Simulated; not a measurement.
# GaMn3N, r2SCAN: a self-consistent calculation at fixed positions

Program: an electronic-structure code (development build), plane waves with its own PAW datasets. The cell is strained, with displaced atoms. It was generated, and needn't be a real material.

## Input

Lengths are in Å, energies in eV and positions fractional. Keys for the starting density, mixing and convergence are left out.

```yaml
crystal:
  lattice:
    - [3.889762, 0.018484, 0.011487]
    - [0.018484, 3.888311, 0.013146]
    - [0.011487, 0.013146, 3.879607]
  atoms:
    - { symbol: Ga, position: [0.991185, 0.995961, 0.993652] }
    - { symbol: Mn, position: [0.996009, 0.493359, 0.491187] }
    - { symbol: Mn, position: [0.47926, 0.987105, 0.508027] }
    - { symbol: Mn, position: [0.506595, 0.481276, 0.006268] }
    - { symbol: "N", position: [0.491242, 0.494377, 0.505085] }
kpoints:
  mp_grid: { grid: [5, 5, 5], shift: [0.5, 0.5, 0.0] }
magnetization:
  spin_polarized: false
scf:
  occupations: { method: fermi_dirac }
  lower_state_search: "off"
hamiltonian:
  pseudopotentials: { kind: paw }
  xc: r2scan
basis:
  ecutwfc: 500
```

## Result

- Free energy: -15886.3751 eV per cell, -3177.2750 eV per atom (its zero depends on the PAW datasets)
- Energy extrapolated to zero smearing: -15886.2380 eV per cell
- Valence electrons: 63
- k-points at the start of the run: 63
- Spin: not polarised

Electrons near each atom are the smooth valence density's integral over a sphere (radii in Å: Ga 1.40, Mn 1.40, N 1.02). The spheres may overlap, only waves up to 11 Å⁻¹ are summed, and the values aren't ionic charges.

| Atom | Electrons |
|---|---|
| Ga 1 | 12.19 |
| Mn 2 | 15.02 |
| Mn 3 | 15.02 |
| Mn 4 | 15.02 |
| N 5 | 5.21 |

Long-wave Fourier components of the smooth valence density, as the integral over the cell of the density times exp(-iG·r), in electrons:

| h k l | d, Å | Re | Im |
|---|---|---|---|
| 1 0 0 | 3.890 | -5.38 | -0.40 |
| 0 1 0 | 3.888 | -5.42 | -0.81 |
| 0 0 1 | 3.880 | -5.45 | 0.00 |
| 1 1 0 | 2.763 | 2.03 | -1.02 |
| 0 1 1 | 2.756 | 1.82 | 0.46 |
| 1 0 1 | 2.755 | 1.84 | 1.70 |
| 1 0 -1 | 2.739 | 1.67 | 2.51 |
| 0 1 -1 | 2.737 | 2.04 | -2.91 |
| 1 -1 0 | 2.737 | 1.72 | -1.57 |
| 1 1 1 | 2.260 | 30.0 | 3.45 |
| 1 1 -1 | 2.241 | 29.7 | 3.22 |
| 1 -1 -1 | 2.237 | 29.9 | -0.97 |
| 1 -1 1 | 2.236 | 29.8 | -0.78 |
| 2 0 0 | 1.945 | 30.2 | 2.60 |

This state isn't known to be the ground state. Spin polarisation was switched off, and a magnetic state may lie much lower.
